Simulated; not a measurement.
# O2LiCr, r2SCAN +U with spin-orbit coupling: a self-consistent calculation at fixed positions

Program: an electronic-structure code (development build), plane waves with its own PAW datasets. The cell is strained, with displaced atoms. It was generated, and needn't be a real material.

## Input

Lengths are in Å, energies in eV and positions fractional. Keys for the starting density, mixing and convergence are left out.

```yaml
crystal:
  lattice:
    - [2.910218, -0.01744, 0.005625]
    - [-1.470212, 2.49901, 0.001219]
    - [0.019397, -1.652471, 4.748012]
  atoms:
    - { symbol: O, position: [0.233343, 0.475907, 0.732509] }
    - { symbol: O, position: [0.718107, 0.5229, 0.265212] }
    - { symbol: Li, position: [0.98505, 0.011356, 0.012537] }
    - { symbol: Cr, position: [0.512149, 0.99037, 0.481387], spin: 3, spin_axis: [0.00386, -0.32869, 0.94443] }
kpoints:
  mp_grid: { grid: [7, 8, 4], shift: [0.5, 0.5, 0.5] }
magnetization:
  noncollinear: true
  spin_orbit: true
scf:
  occupations: { method: fermi_dirac }
hamiltonian:
  pseudopotentials: { kind: paw_fr }
  xc: r2scan
  hubbard:
    projectors: all-electron-ortho-atomic
    sites: [{ species: Cr, l: d, u_eff: 6.49 }]
basis:
  ecutwfc: 500
```

## Result

- Free energy: -4724.6398 eV per cell, -1181.1599 eV per atom (its zero depends on the PAW datasets)
- Energy extrapolated to zero smearing: -4724.6398 eV per cell
- Valence electrons: 29
- k-points at the start of the run: 224
- Spin: spinor wavefunctions
- Total spin moment of the cell: about (0.0, -1.0, 2.8) μB

Electrons near each atom are the smooth valence density's integral over a sphere (radii in Å: O 0.95, Li 1.40, Cr 1.40). The spheres may overlap, only waves up to 11 Å⁻¹ are summed, and the values aren't ionic charges. The spin moments are the program's own, under a smooth weight round each atom that overlaps its neighbours', so an atom can show some of a neighbour's spin and they needn't add up to the total.

| Atom | Electrons | Spin moment (x, y, z), μB |
|---|---|---|
| O 1 | 5.79 | 0.00, -0.08, 0.24 |
| O 2 | 5.89 | 0.00, -0.14, 0.40 |
| Li 3 | 3.52 | 0.00, -0.01, 0.01 |
| Cr 4 | 14.13 | 0.01, -0.90, 2.57 |

Eigenvalues of the Hubbard occupation matrices (spin and orbital together):

- Cr 4 3d: 0.06 0.07 0.07 0.20 0.22 0.30 0.32 0.99 0.99 0.99

Long-wave Fourier components of the smooth valence density, as the integral over the cell of the density times exp(-iG·r), in electrons:

| h k l | d, Å | Re | Im |
|---|---|---|---|
| 0 0 1 | 4.751 | -10.2 | -1.48 |
| 1 -1 0 | 2.486 | -4.80 | 1.58 |
| 1 0 0 | 2.464 | -6.70 | 0.73 |
| 0 1 -1 | 2.452 | -6.66 | 0.44 |
| 1 -1 1 | 2.382 | 2.01 | -1.21 |
| 0 0 2 | 2.375 | 1.86 | 1.45 |
| 1 0 -1 | 2.355 | 1.89 | -2.29 |
| 0 1 0 | 2.353 | 1.96 | 0.32 |
| 1 -1 -1 | 2.059 | 14.1 | -0.47 |
| 1 0 1 | 2.051 | 14.6 | 1.32 |
| 0 1 -2 | 2.038 | 14.4 | -1.11 |
| 1 -1 2 | 1.892 | -4.71 | -0.55 |
| 0 1 1 | 1.878 | -3.26 | -1.27 |
| 1 0 -2 | 1.875 | -3.06 | 2.43 |

This state isn't known to be the ground state.
